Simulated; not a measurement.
# IrZnCdNa3O6, a composed functional: a self-consistent calculation at fixed positions

Program: an electronic-structure code (development build), plane waves with its own PAW datasets. The cell is a crystal's, with a point defect. It was generated, and needn't be a real material.

## Input

Lengths are in Å, energies in eV and positions fractional. Keys for the starting density, mixing and convergence are left out.

```yaml
crystal:
  lattice:
    - [2.85998, 4.875315, 0.003136]
    - [3.000931, -4.956906, 0.072401]
    - [1.937597, 0.009895, -5.332424]
  atoms:
    - { symbol: Ir, position: [0.017558, 0.972453, 0.964277] }
    - { symbol: Zn, position: [0.634229, 0.294155, 0.994825] }
    - { symbol: Cd, position: [0.314767, 0.658826, 0.993206] }
    - { symbol: Na, position: [0.515143, 0.524192, 0.558509] }
    - { symbol: Na, position: [0.811465, 0.145821, 0.463211] }
    - { symbol: Na, position: [0.191773, 0.850559, 0.475325] }
    - { symbol: O, position: [0.649021, 0.980055, 0.182553] }
    - { symbol: O, position: [0.076803, 0.34435, 0.775355] }
    - { symbol: O, position: [0.352124, 0.061758, 0.756701] }
    - { symbol: O, position: [0.95067, 0.670925, 0.217396] }
    - { symbol: O, position: [0.778097, 0.765663, 0.767101] }
    - { symbol: O, position: [0.257277, 0.27289, 0.128816] }
kpoints:
  mp_grid: { grid: [4, 4, 4], shift: [0.5, 0.0, 0.0] }
magnetization:
  spin_polarized: false
scf:
  occupations: { method: methfessel_paxton, width: 0.0483 }
  lower_state_search: "off"
hamiltonian:
  pseudopotentials: { kind: paw }
  xc: { exchange: r2scan, correlation: pbesol }
basis:
  ecutwfc: 500
```

## Result

- Free energy: -31459.1264 eV per cell, -2621.5939 eV per atom (its zero depends on the PAW datasets)
- Energy extrapolated to zero smearing: -31459.1269 eV per cell
- Valence electrons: 112
- k-points at the start of the run: 32
- Spin: not polarised

Electrons near each atom are the smooth valence density's integral over a sphere (radii in Å: Ir 1.40, Zn 1.40, Cd 1.40, Na 1.40, O 0.95). The spheres may overlap, only waves up to 11 Å⁻¹ are summed, and the values aren't ionic charges.

| Atom | Electrons |
|---|---|
| Ir 1 | 16.48 |
| Zn 2 | 11.16 |
| Cd 3 | 18.76 |
| Na 4 | 8.49 |
| Na 5 | 8.41 |
| Na 6 | 8.47 |
| O 7 | 5.65 |
| O 8 | 5.63 |
| O 9 | 5.79 |
| O 10 | 5.71 |
| O 11 | 5.67 |
| O 12 | 5.69 |

Long-wave Fourier components of the smooth valence density, as its integral over the cell times exp(-iG·r), in electrons:

| h k l | d, Å | Re | Im |
|---|---|---|---|
| 0 0 1 | 5.357 | 27.3 | 6.01 |
| 1 -1 0 | 4.914 | 2.98 | 2.04 |
| 0 1 0 | 4.887 | 7.58 | 6.83 |
| 1 0 0 | 4.758 | 2.08 | -9.48 |
| 0 1 1 | 4.264 | 0.52 | 0.83 |
| 1 0 1 | 4.216 | 5.09 | -11.7 |
| 1 -1 1 | 3.646 | 1.25 | 11.5 |
| 1 -1 -1 | 3.597 | 0.01 | -5.71 |
| 0 1 -1 | 3.187 | -1.83 | 3.32 |
| 1 0 -1 | 3.135 | -3.38 | -8.12 |
| 1 1 1 | 2.874 | 14.9 | 9.94 |
| 1 -2 0 | 2.858 | 0.90 | -7.56 |
| 2 -1 0 | 2.781 | 8.52 | -0.13 |
| 1 1 0 | 2.766 | 25.6 | 8.40 |

This state isn't known to be the ground state.
